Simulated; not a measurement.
# TbCd3, r2SCAN: a self-consistent calculation at fixed positions

Program: an electronic-structure code (development build), plane waves with its own PAW datasets. The cell is a known structure type with other elements put in, at an estimated volume. It was generated, and needn't be a real material.

## Input

Lengths are in Å, energies in eV and positions fractional. Keys for the starting density, mixing and convergence are left out.

```yaml
crystal:
  lattice:
    - [4.53685347, 0.0, 0.0]
    - [0.0, 4.53685347, 0.0]
    - [0.0, 0.0, 4.53685347]
  atoms:
    - { symbol: Tb, position: [0.0, 0.0, 0.0] }
    - { symbol: Cd, position: [0.0, 0.5, 0.5] }
    - { symbol: Cd, position: [0.5, 0.0, 0.5] }
    - { symbol: Cd, position: [0.5, 0.5, 0.0] }
kpoints:
  mp_grid: { grid: [4, 4, 4], shift: [0.0, 0.0, 0.0] }
magnetization:
  spin_polarized: false
scf:
  occupations: { method: cold, width: 0.2363 }
hamiltonian:
  pseudopotentials: { kind: paw }
  xc: r2scan
basis:
  ecutwfc: 500
```

## Result

- Free energy: -34756.6744 eV per cell, -8689.1686 eV per atom (its zero depends on the PAW datasets)
- Energy extrapolated to zero smearing: -34756.6406 eV per cell
- Valence electrons: 79
- k-points at the start of the run: 36 (the crystal's symmetry wasn't imposed)
- Spin: not polarised

Electrons near each atom are the smooth valence density's integral over a sphere (radii in Å: Tb 1.40, Cd 1.40). The spheres may overlap, only waves up to 11 Å⁻¹ are summed, and the values aren't ionic charges.

| Atom | Electrons |
|---|---|
| Tb 1 | 16.80 |
| Cd 2 | 18.80 |
| Cd 3 | 18.80 |
| Cd 4 | 18.80 |

Long-wave Fourier components of the smooth valence density, as the integral over the cell of the density times exp(-iG·r), in electrons:

| h k l | d, Å | Re | Im |
|---|---|---|---|
| 0 0 1 | 4.537 | -1.76 | 0.00 |
| 0 1 0 | 4.537 | -1.76 | 0.00 |
| 1 0 0 | 4.537 | -1.76 | 0.00 |
| 0 1 1 | 3.208 | -1.96 | 0.00 |
| 0 1 -1 | 3.208 | -1.97 | 0.00 |
| 1 0 1 | 3.208 | -1.96 | 0.00 |
| 1 0 -1 | 3.208 | -1.97 | 0.00 |
| 1 1 0 | 3.208 | -1.96 | 0.00 |
| 1 -1 0 | 3.208 | -1.97 | 0.00 |
| 1 1 1 | 2.619 | 46.7 | 0.00 |
| 1 1 -1 | 2.619 | 46.7 | 0.00 |
| 1 -1 1 | 2.619 | 46.7 | 0.00 |
| 1 -1 -1 | 2.619 | 46.7 | 0.00 |
| 0 0 2 | 2.268 | 40.9 | 0.00 |

This state isn't known to be the ground state. Spin polarisation was switched off, and a magnetic state may lie much lower.
